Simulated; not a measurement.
# MnO3Ba, r2SCAN: a self-consistent calculation at fixed positions

Program: an electronic-structure code (development build), plane waves with its own PAW datasets. The cell is a known structure type with other elements put in, at an estimated volume. It was generated, and needn't be a real material.

## Input

Lengths are in Å, energies in eV and positions fractional. Keys for the starting density, mixing and convergence are left out.

```yaml
crystal:
  lattice:
    - [3.80778926, 0.0, 0.0]
    - [0.0, 3.80778926, 0.0]
    - [0.0, 0.0, 3.80778926]
  atoms:
    - { symbol: Mn, position: [0.0, 0.0, 0.0], spin: -2.4 }
    - { symbol: O, position: [0.5, 0.0, 0.0], spin: 0.6 }
    - { symbol: O, position: [0.0, 0.5, 0.0], spin: 0.6 }
    - { symbol: O, position: [0.0, 0.0, 0.5], spin: 0.6 }
    - { symbol: Ba, position: [0.5, 0.5, 0.5], spin: 0.6 }
kpoints:
  mp_grid: { grid: [5, 5, 5], shift: [0.0, 0.0, 0.0] }
magnetization:
  spin_polarized: true
scf:
  occupations: { method: gaussian, width: 0.0777 }
  lower_state_search: "off"
hamiltonian:
  pseudopotentials: { kind: paw }
  xc: r2scan
basis:
  ecutwfc: 500
```

## Result

- Free energy: -11578.4509 eV per cell, -2315.6902 eV per atom (its zero depends on the PAW datasets)
- Valence electrons: 43
- Spin: collinear
- Total spin moment of the cell: about -3.0 μB

Electrons near each atom are the smooth valence density's integral over a sphere (radii in Å: Mn 1.40, O 0.95, Ba 1.40). The spheres may overlap, only waves up to 11 Å⁻¹ are summed, and the values aren't ionic charges. The spin moments are the program's own, from other spheres that don't overlap.

| Atom | Electrons | Spin moment, μB |
|---|---|---|
| Mn 1 | 15.76 | -2.47 |
| O 2 | 5.78 | -0.06 |
| O 3 | 5.78 | -0.06 |
| O 4 | 5.78 | -0.06 |
| Ba 5 | 7.55 | 0.00 |

Long-wave Fourier components of the smooth valence density, as its integral over the cell times exp(-iG·r), in electrons:

| h k l | d, Å | Re | Im |
|---|---|---|---|
| 0 0 1 | 3.808 | 11.5 | 0.00 |
| 0 1 0 | 3.808 | 11.5 | 0.00 |
| 1 0 0 | 3.808 | 11.5 | 0.00 |
| 0 1 1 | 2.692 | 8.03 | 0.00 |
| 0 1 -1 | 2.692 | 8.03 | 0.00 |
| 1 0 1 | 2.692 | 8.03 | 0.00 |
| 1 0 -1 | 2.692 | 8.03 | 0.00 |
| 1 1 0 | 2.692 | 8.03 | 0.00 |
| 1 -1 0 | 2.692 | 8.03 | 0.00 |
| 1 1 1 | 2.198 | -3.70 | 0.00 |
| 1 1 -1 | 2.198 | -3.70 | 0.00 |
| 1 -1 1 | 2.198 | -3.70 | 0.00 |
| 1 -1 -1 | 2.198 | -3.70 | 0.00 |
| 0 0 2 | 1.904 | 16.2 | 0.00 |

This state isn't known to be the ground state.
